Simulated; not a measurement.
# Ba2Mg2F8, a composed functional: a self-consistent calculation at fixed positions

Program: an electronic-structure code (development build), plane waves with its own PAW datasets. The cell is strained, with displaced atoms. It was generated, and needn't be a real material.

## Input

Lengths are in Å, energies in eV and positions fractional. Keys for the starting density, mixing and convergence are left out.

```yaml
crystal:
  lattice:
    - [4.25456, 0.020752, -0.045582]
    - [2.090792, -7.429145, -0.035095]
    - [0.064276, -0.009868, -5.799903]
  atoms:
    - { symbol: Ba, position: [0.842768, 0.236505, 0.459842] }
    - { symbol: Ba, position: [0.094706, 0.719409, 0.979125] }
    - { symbol: Mg, position: [0.362676, 0.169032, 0.975919] }
    - { symbol: Mg, position: [0.645513, 0.836676, 0.549859] }
    - { symbol: F, position: [0.301783, 0.435926, 0.184486] }
    - { symbol: F, position: [0.63478, 0.607392, 0.745544] }
    - { symbol: F, position: [0.335211, 0.314071, 0.726072] }
    - { symbol: F, position: [0.686079, 0.689461, 0.196819] }
    - { symbol: F, position: [0.476279, 0.03484, 0.337879] }
    - { symbol: F, position: [0.499059, 0.9331, 0.777224] }
    - { symbol: F, position: [0.979564, 0.1283, 0.989266] }
    - { symbol: F, position: [0.062697, 0.855061, 0.522213] }
kpoints:
  mp_grid: { grid: [5, 3, 3], shift: [0.0, 0.0, 0.5] }
magnetization:
  spin_polarized: false
scf:
  occupations: { method: fermi_dirac, width: 0.1189 }
  lower_state_search: "off"
hamiltonian:
  pseudopotentials: { kind: paw }
  xc:
    exchange: { pbe: { weight: 1.0, kappa: 1.222, mu: 0.2222 } }
    correlation: pbe
basis:
  ecutwfc: 420
```

## Result

- Free energy: -22268.4600 eV per cell, -1855.7050 eV per atom (its zero depends on the PAW datasets)
- Energy extrapolated to zero smearing: -22268.4600 eV per cell
- Valence electrons: 96
- k-points at the start of the run: 23
- Spin: not polarised

Electrons near each atom are the smooth valence density's integral over a sphere (radii in Å: Ba 1.40, Mg 1.40, F 0.96). The spheres may overlap, only waves up to 11 Å⁻¹ are summed, and the values aren't ionic charges.

| Atom | Electrons |
|---|---|
| Ba 1 | 7.33 |
| Ba 2 | 7.51 |
| Mg 3 | 10.07 |
| Mg 4 | 11.33 |
| F 5 | 6.70 |
| F 6 | 6.73 |
| F 7 | 6.77 |
| F 8 | 6.76 |
| F 9 | 6.76 |
| F 10 | 6.90 |
| F 11 | 6.78 |
| F 12 | 6.77 |

Long-wave Fourier components of the smooth valence density, as its integral over the cell times exp(-iG·r), in electrons:

| h k l | d, Å | Re | Im |
|---|---|---|---|
| 0 1 0 | 7.439 | 13.1 | 3.35 |
| 0 0 1 | 5.799 | 1.90 | 6.32 |
| 0 1 1 | 4.581 | -8.53 | -5.73 |
| 0 1 -1 | 4.566 | -3.85 | -12.0 |
| 1 0 0 | 4.101 | -14.9 | -1.77 |
| 1 1 0 | 4.079 | -18.8 | 0.68 |
| 0 2 0 | 3.720 | -12.0 | -1.87 |
| 1 0 1 | 3.380 | 2.76 | -18.2 |
| 1 1 1 | 3.371 | 2.85 | -0.96 |
| 1 0 -1 | 3.317 | 1.95 | -8.18 |
| 1 1 -1 | 3.303 | -5.62 | 3.17 |
| 1 -1 0 | 3.245 | 14.7 | 1.58 |
| 1 2 0 | 3.213 | -1.81 | -6.49 |
| 0 2 1 | 3.136 | -6.75 | -26.4 |

This state isn't known to be the ground state.
